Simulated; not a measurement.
# B4Os6Lu2, revPBE: a self-consistent calculation at fixed positions

Program: an electronic-structure code (development build), plane waves with its own PAW datasets. The cell is a slab in vacuum. It was generated, and needn't be a real material.

## Input

Lengths are in Å, energies in eV and positions fractional. Keys for the starting density, mixing and convergence are left out.

```yaml
crystal:
  lattice:
    - [5.543835, 0.0, 0.0]
    - [-2.764531, -4.811258, 0.0]
    - [0.0, 0.0, 21.69590337]
  atoms:
    - { symbol: B, position: [0.677771, 0.342649, 0.4674517] }
    - { symbol: B, position: [0.706267, 0.341814, 0.60036712] }
    - { symbol: B, position: [0.382946, 0.746746, 0.46462361] }
    - { symbol: B, position: [0.335858, 0.680883, 0.60822097] }
    - { symbol: Os, position: [0.980231, 0.476901, 0.39177903] }
    - { symbol: Os, position: [0.997689, 0.466134, 0.52977876] }
    - { symbol: Os, position: [0.474457, 0.506289, 0.39566344] }
    - { symbol: Os, position: [0.542535, 0.517854, 0.52824842] }
    - { symbol: Os, position: [0.48662, 0.991968, 0.39286022] }
    - { symbol: Os, position: [0.489624, 0.01543, 0.53562503] }
    - { symbol: Lu, position: [0.007416, 0.00774, 0.46835964] }
    - { symbol: Lu, position: [0.010871, 0.031361, 0.60158787] }
kpoints:
  mp_grid: { grid: [4, 4, 1], shift: [0.5, 0.0, 0.0] }
magnetization:
  spin_polarized: false
scf:
  occupations: { method: fermi_dirac, width: 0.1341 }
  lower_state_search: "off"
hamiltonian:
  pseudopotentials: { kind: paw }
  xc: revpbe
efield:
  axis: 3
  dipole_correction: true
  amplitude: 0.23
basis:
  ecutwfc: 420
```

## Result

- Free energy: -98464.9731 eV per cell, -8205.4144 eV per atom (its zero depends on the PAW datasets)
- Energy extrapolated to zero smearing: -98464.6270 eV per cell
- Valence electrons: 158
- k-points at the start of the run: 8
- Spin: not polarised

Electrons near each atom are the smooth valence density's integral over a sphere (radii in Å: B 1.15, Os 1.40, Lu 1.40). The spheres may overlap, only waves up to 11 Å⁻¹ are summed, and the values aren't ionic charges.

| Atom | Electrons |
|---|---|
| B 1 | 3.50 |
| B 2 | 2.80 |
| B 3 | 3.43 |
| B 4 | 2.40 |
| Os 5 | 14.67 |
| Os 6 | 15.23 |
| Os 7 | 14.72 |
| Os 8 | 15.15 |
| Os 9 | 14.89 |
| Os 10 | 15.32 |
| Lu 11 | 22.94 |
| Lu 12 | 22.78 |

Long-wave Fourier components of the smooth valence density, as its integral over the cell times exp(-iG·r), in electrons:

| h k l | d, Å | Re | Im |
|---|---|---|---|
| 0 0 1 | 21.696 | -138 | -8.09 |
| 0 0 2 | 10.848 | 88.6 | 10.3 |
| 0 0 3 | 7.232 | -31.2 | -4.59 |
| 0 0 4 | 5.424 | -11.1 | -5.76 |
| 0 1 0 | 4.811 | 13.4 | -7.79 |
| 1 0 0 | 4.807 | 12.9 | -0.48 |
| 1 -1 0 | 4.800 | 11.3 | 3.53 |
| 0 1 1 | 4.697 | -9.95 | 19.5 |
| 0 1 -1 | 4.697 | -14.4 | -5.87 |
| 1 0 1 | 4.693 | -12.4 | 12.3 |
| 1 0 -1 | 4.693 | -11.1 | -12.5 |
| 1 -1 1 | 4.687 | -10.9 | 9.79 |
| 1 -1 -1 | 4.687 | -10.8 | -14.7 |
| 0 1 2 | 4.398 | 5.04 | -22.2 |

This state isn't known to be the ground state.
